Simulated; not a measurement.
# Na2, r2SCAN: a self-consistent calculation at fixed positions

Program: an electronic-structure code (development build), plane waves with its own PAW datasets. The system is an isolated atom, molecule or cluster in a periodic box.

## Input

Lengths are in Å, energies in eV and positions fractional. Keys for the starting density, mixing and convergence are left out.

```yaml
crystal:
  lattice:
    - [10.61064, 0.0, 0.0]
    - [0.0, 11.822719, 0.0]
    - [0.0, 0.0, 12.321908]
  atoms:
    - { symbol: Na, position: [0.559064, 0.37349, 0.462492] }
    - { symbol: Na, position: [0.419771, 0.163439, 0.584121] }
kpoints:
  mp_grid: { grid: [1, 1, 1], shift: [0.0, 0.0, 0.0] }
magnetization:
  spin_polarized: false
scf:
  occupations: { method: fermi_dirac, width: 0.0562 }
  lower_state_search: "off"
hamiltonian:
  pseudopotentials: { kind: paw }
  xc: r2scan
basis:
  ecutwfc: 500
```

## Result

- Free energy: -2975.6901 eV per cell, -1487.8451 eV per atom (its zero depends on the PAW datasets)
- Energy extrapolated to zero smearing: -2975.6901 eV per cell
- Valence electrons: 18
- k-points at the start of the run: 1
- Spin: not polarised

Electrons near each atom are the smooth valence density's integral over a sphere (radii in Å: Na 1.40). The spheres may overlap, only waves up to 11 Å⁻¹ are summed, and the values aren't ionic charges.

| Atom | Electrons |
|---|---|
| Na 1 | 8.17 |
| Na 2 | 8.17 |

Long-wave Fourier components of the smooth valence density, as its integral over the cell times exp(-iG·r), in electrons:

| h k l | d, Å | Re | Im |
|---|---|---|---|
| 0 0 1 | 12.322 | -16.0 | 2.37 |
| 0 1 0 | 11.823 | -1.61 | -13.8 |
| 1 0 0 | 10.611 | -15.6 | -1.04 |
| 0 1 1 | 8.531 | 4.21 | 15.7 |
| 0 1 -1 | 8.531 | -0.27 | 8.84 |
| 1 0 1 | 8.040 | 16.6 | -1.33 |
| 1 0 -1 | 8.040 | 11.4 | 2.46 |
| 1 1 0 | 7.897 | 0.39 | 7.94 |
| 1 -1 0 | 7.897 | 2.96 | -16.0 |
| 1 1 1 | 6.649 | -2.42 | -12.2 |
| 1 1 -1 | 6.649 | 0.19 | -1.94 |
| 1 -1 1 | 6.649 | -0.49 | 13.5 |
| 1 -1 -1 | 6.649 | -5.20 | 15.2 |
| 0 0 2 | 6.161 | 11.3 | -3.39 |

This state isn't known to be the ground state.
